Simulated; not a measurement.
# NbBr6Cs2, r2SCAN: a self-consistent calculation at fixed positions

Program: an electronic-structure code (development build), plane waves with its own PAW datasets. The cell is a known structure type with other elements put in, at an estimated volume. It was generated, and needn't be a real material.

## Input

Lengths are in Å, energies in eV and positions fractional. Keys for the starting density, mixing and convergence are left out.

```yaml
crystal:
  lattice:
    - [0.0, 5.426259, 5.426259]
    - [5.426259, 0.0, 5.426259]
    - [5.426259, 5.426259, 0.0]
  atoms:
    - { symbol: Nb, position: [0.0, 0.0, 0.0] }
    - { symbol: Br, position: [0.76322, 0.23678, 0.23678] }
    - { symbol: Br, position: [0.23678, 0.76322, 0.23678] }
    - { symbol: Br, position: [0.23678, 0.76322, 0.76322] }
    - { symbol: Br, position: [0.76322, 0.23678, 0.76322] }
    - { symbol: Br, position: [0.23678, 0.23678, 0.76322] }
    - { symbol: Br, position: [0.76322, 0.76322, 0.23678] }
    - { symbol: Cs, position: [0.25, 0.25, 0.25] }
    - { symbol: Cs, position: [0.75, 0.75, 0.75] }
kpoints:
  mp_grid: { grid: [3, 3, 3], shift: [0.0, 0.0, 0.0] }
magnetization:
  spin_polarized: false
scf:
  occupations: { method: fermi_dirac, width: 0.0116 }
  lower_state_search: "off"
hamiltonian:
  pseudopotentials: { kind: paw }
  xc: r2scan
total_charge: -1
basis:
  ecutwfc: 500
```

## Result

- Free energy: -32701.2127 eV per cell, -3633.4681 eV per atom (its zero depends on the PAW datasets)
- Energy extrapolated to zero smearing: -32701.2083 eV per cell
- Valence electrons: 74
- k-points at the start of the run: 4
- Spin: not polarised

Electrons near each atom are the smooth valence density's integral over a sphere (radii in Å: Nb 1.40, Br 1.40, Cs 1.40). The spheres may overlap, only waves up to 11 Å⁻¹ are summed, and the values aren't ionic charges.

| Atom | Electrons |
|---|---|
| Nb 1 | 11.34 |
| Br 2 | 6.18 |
| Br 3 | 6.18 |
| Br 4 | 6.18 |
| Br 5 | 6.18 |
| Br 6 | 6.18 |
| Br 7 | 6.18 |
| Cs 8 | 6.69 |
| Cs 9 | 6.69 |

Long-wave Fourier components of the smooth valence density, as its integral over the cell times exp(-iG·r), in electrons:

| h k l | d, Å | Re | Im |
|---|---|---|---|
| 0 1 0 | 6.266 | 13.7 | 0.00 |
| 1 0 0 | 6.266 | 13.7 | 0.00 |
| 1 1 1 | 6.266 | 13.7 | 0.00 |
| 0 0 1 | 6.266 | 13.7 | 0.00 |
| 0 1 1 | 5.426 | 9.08 | 0.00 |
| 1 0 1 | 5.426 | 9.08 | 0.00 |
| 1 1 0 | 5.426 | 9.08 | 0.00 |
| 1 2 1 | 3.837 | 9.13 | 0.00 |
| 1 -1 0 | 3.837 | 9.13 | 0.00 |
| 2 1 1 | 3.837 | 9.13 | 0.00 |
| 0 1 -1 | 3.837 | 9.13 | 0.00 |
| 1 0 -1 | 3.837 | 9.13 | 0.00 |
| 1 1 2 | 3.837 | 9.13 | 0.00 |
| 0 2 1 | 3.272 | 6.80 | 0.00 |

This state isn't known to be the ground state.
